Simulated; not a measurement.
# O8Ta2Y2P, r2SCAN: a self-consistent calculation at fixed positions

Program: an electronic-structure code (development build), plane waves with its own PAW datasets. The cell is a crystal's, with a point defect. It was generated, and needn't be a real material.

## Input

Lengths are in Å, energies in eV and positions fractional. Keys for the starting density, mixing and convergence are left out.

```yaml
crystal:
  lattice:
    - [5.621943, 0.016623, 0.016778]
    - [0.0171, 5.879243, 0.019941]
    - [-0.594134, 0.016778, 5.434828]
  atoms:
    - { symbol: O, position: [0.505056, 0.417472, 0.258092] }
    - { symbol: O, position: [0.005818, 0.399869, 0.767531] }
    - { symbol: O, position: [0.525773, 0.563648, 0.71849] }
    - { symbol: O, position: [0.969186, 0.551105, 0.263878] }
    - { symbol: Ta, position: [0.249151, 0.304766, 0.001488] }
    - { symbol: Ta, position: [0.740849, 0.71503, 0.949649] }
    - { symbol: "Y", position: [0.253233, 0.7539, 0.472954] }
    - { symbol: "Y", position: [0.745622, 0.230413, 0.532285] }
    - { symbol: O, position: [0.068897, 0.104616, 0.276752] }
    - { symbol: O, position: [0.418301, 0.035756, 0.69847] }
    - { symbol: O, position: [0.875974, 0.940536, 0.743148] }
    - { symbol: O, position: [0.630758, 0.917836, 0.239755] }
    - { symbol: P, position: [0.284723, 0.214338, 0.51593] }
kpoints:
  mp_grid: { grid: [3, 3, 4], shift: [0.0, 0.0, 0.0] }
magnetization:
  spin_polarized: false
scf:
  occupations: { method: tetrahedron }
  lower_state_search: "off"
hamiltonian:
  pseudopotentials: { kind: paw }
  xc: r2scan
basis:
  ecutwfc: 500
```

## Result

- Free energy: -32922.9621 eV per cell, -2532.5355 eV per atom (its zero depends on the PAW datasets)
- Valence electrons: 101
- k-points at the start of the run: 19
- Spin: not polarised

Electrons near each atom are the smooth valence density's integral over a sphere (radii in Å: O 0.95, Ta 1.40, Y 1.40, P 1.39). The spheres may overlap, only waves up to 11 Å⁻¹ are summed, and the values aren't ionic charges.

| Atom | Electrons |
|---|---|
| O 1 | 5.72 |
| O 2 | 5.84 |
| O 3 | 5.80 |
| O 4 | 5.64 |
| Ta 5 | 11.36 |
| Ta 6 | 11.26 |
| Y 7 | 8.85 |
| Y 8 | 9.13 |
| O 9 | 5.70 |
| O 10 | 5.91 |
| O 11 | 5.74 |
| O 12 | 5.59 |
| P 13 | 6.26 |

Long-wave Fourier components of the smooth valence density, as its integral over the cell times exp(-iG·r), in electrons:

| h k l | d, Å | Re | Im |
|---|---|---|---|
| 0 1 0 | 5.879 | -3.65 | -5.27 |
| 1 0 0 | 5.590 | -1.38 | 1.45 |
| 0 0 1 | 5.436 | -4.07 | 3.11 |
| 1 0 -1 | 4.121 | 6.25 | 4.53 |
| 1 1 0 | 4.064 | -11.2 | -0.90 |
| 1 -1 0 | 4.038 | 10.7 | 5.10 |
| 0 1 1 | 4.005 | -8.07 | 3.98 |
| 0 1 -1 | 3.978 | -6.08 | 1.37 |
| 1 0 1 | 3.707 | -1.48 | 1.20 |
| 1 -1 -1 | 3.375 | 24.0 | 2.53 |
| 1 1 -1 | 3.374 | -25.9 | 2.43 |
| 1 1 1 | 3.148 | -19.1 | -0.55 |
| 1 -1 1 | 3.123 | 18.7 | 3.74 |
| 0 2 0 | 2.939 | -1.05 | 2.66 |

This state isn't known to be the ground state.
